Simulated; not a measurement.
# Si2N2, PBE: a self-consistent calculation at fixed positions

Program: an electronic-structure code (development build), plane waves with its own PAW datasets. The cell is a known structure type with other elements put in, then strained and with its atoms displaced. It was generated, and needn't be a real material.

## Input

Lengths are in Å, energies in eV and positions fractional. Keys for the starting density, mixing and convergence are left out.

```yaml
crystal:
  lattice:
    - [1.645104, 2.794006, 0.056562]
    - [-1.543768, 2.735499, -0.02826]
    - [0.137795, 0.026545, 4.896265]
  atoms:
    - { symbol: Si, position: [0.300232, 0.35808, 0.994541] }
    - { symbol: Si, position: [0.682503, 0.684845, 0.462014] }
    - { symbol: "N", position: [0.416355, 0.349409, 0.427389] }
    - { symbol: "N", position: [0.601747, 0.686084, 0.862481] }
kpoints:
  mp_grid: { grid: [6, 7, 4], shift: [0.0, 0.5, 0.0] }
magnetization:
  spin_polarized: false
scf:
  occupations: { method: gaussian, width: 0.0147 }
hamiltonian:
  pseudopotentials: { kind: paw }
  xc: pbe
basis:
  ecutwfc: 420
```

## Result

- Free energy: -2038.3128 eV per cell, -509.5782 eV per atom (its zero depends on the PAW datasets)
- Energy extrapolated to zero smearing: -2038.3125 eV per cell
- Valence electrons: 18
- k-points at the start of the run: 86
- Spin: not polarised

Electrons near each atom are the smooth valence density's integral over a sphere (radii in Å: Si 1.40, N 1.02). The spheres may overlap, only waves up to 11 Å⁻¹ are summed, and the values aren't ionic charges.

| Atom | Electrons |
|---|---|
| Si 1 | 3.90 |
| Si 2 | 4.70 |
| N 3 | 5.16 |
| N 4 | 5.03 |

Long-wave Fourier components of the smooth valence density, as its integral over the cell times exp(-iG·r), in electrons:

| h k l | d, Å | Re | Im |
|---|---|---|---|
| 0 0 1 | 4.891 | -1.00 | 0.83 |
| 1 0 0 | 2.803 | -5.85 | 0.33 |
| 1 1 0 | 2.763 | -1.41 | 0.13 |
| 0 1 0 | 2.716 | -3.92 | 0.47 |
| 1 0 1 | 2.489 | -0.88 | 0.79 |
| 0 0 2 | 2.445 | 2.06 | 5.14 |
| 0 1 -1 | 2.418 | 3.53 | 3.04 |
| 1 1 1 | 2.415 | 2.53 | -4.10 |
| 1 1 -1 | 2.397 | -3.90 | -3.15 |
| 1 0 -1 | 2.379 | 2.56 | 2.22 |
| 0 1 1 | 2.333 | -2.10 | 3.04 |
| 1 0 2 | 1.893 | -1.20 | -3.66 |
| 0 1 -2 | 1.857 | -0.08 | 0.36 |
| 1 1 2 | 1.839 | 0.52 | 1.15 |

This state isn't known to be the ground state.
